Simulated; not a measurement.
# Tl4O2, a composed functional: a self-consistent calculation at fixed positions

Program: an electronic-structure code (development build), plane waves with its own PAW datasets. The cell is strained, with displaced atoms. It was generated, and needn't be a real material.

## Input

Lengths are in Å, energies in eV and positions fractional. Keys for the starting density, mixing and convergence are left out.

```yaml
crystal:
  lattice:
    - [1.715935, 2.961034, 0.110833]
    - [-1.6458, 2.920541, -0.012708]
    - [0.419815, -1.75729, 12.904305]
  atoms:
    - { symbol: Tl, position: [0.314527, 0.23491, 0.880709] }
    - { symbol: Tl, position: [0.742244, 0.678415, 0.143417] }
    - { symbol: Tl, position: [0.124111, 0.098799, 0.385112] }
    - { symbol: Tl, position: [0.847082, 0.960874, 0.647608] }
    - { symbol: O, position: [0.46513, 0.373428, 0.25818] }
    - { symbol: O, position: [0.568214, 0.572516, 0.759514] }
kpoints:
  mp_grid: { grid: [4, 4, 1], shift: [0, 0, 0] }
magnetization:
  spin_polarized: false
scf:
  occupations: { method: gaussian, width: 0.0146 }
hamiltonian:
  pseudopotentials: { kind: paw }
  xc:
    exchange: pbe
    correlation: pbe
    exx: [{ coeff: 0.212, omega: 0.472 }, { coeff: 0.045 }]
basis:
  ecutwfc: 420
```

## Result

The hybrid ran on the mesh above. Its free energy and density were then corrected to a 6×6×2 mesh, by adding the change that a PBE run showed between the two meshes.

- Free energy: -46917.8960 eV per cell, -7819.6493 eV per atom (its zero depends on the PAW datasets)
- Valence electrons: 64
- k-points at the start of the run: 10
- Spin: not polarised

Electrons near each atom are the smooth valence density's integral over a sphere (radii in Å: Tl 1.40, O 0.95). The spheres may overlap, only waves up to 11 Å⁻¹ are summed, and the values aren't ionic charges.

| Atom | Electrons |
|---|---|
| Tl 1 | 11.25 |
| Tl 2 | 11.26 |
| Tl 3 | 11.22 |
| Tl 4 | 11.32 |
| O 5 | 5.58 |
| O 6 | 5.64 |

Long-wave Fourier components of the smooth valence density, as its integral over the cell times exp(-iG·r), in electrons:

| h k l | d, Å | Re | Im |
|---|---|---|---|
| 0 0 1 | 12.907 | 0.08 | 0.44 |
| 0 0 2 | 6.454 | -14.7 | 1.83 |
| 0 0 3 | 4.302 | -0.46 | -1.07 |
| 0 0 4 | 3.227 | -18.3 | 8.10 |
| 1 0 0 | 2.951 | -2.64 | 2.22 |
| 1 1 -1 | 2.924 | -4.47 | -1.59 |
| 1 1 0 | 2.919 | -3.68 | -1.15 |
| 1 0 1 | 2.877 | -8.85 | -1.24 |
| 1 0 -1 | 2.876 | -7.13 | 1.34 |
| 0 1 -1 | 2.874 | -9.54 | -2.31 |
| 0 1 0 | 2.869 | 2.39 | -4.02 |
| 1 1 -2 | 2.788 | -11.8 | -0.84 |
| 1 1 1 | 2.777 | -15.7 | 2.05 |
| 0 1 -2 | 2.745 | -10.6 | -3.18 |

This state isn't known to be the ground state.
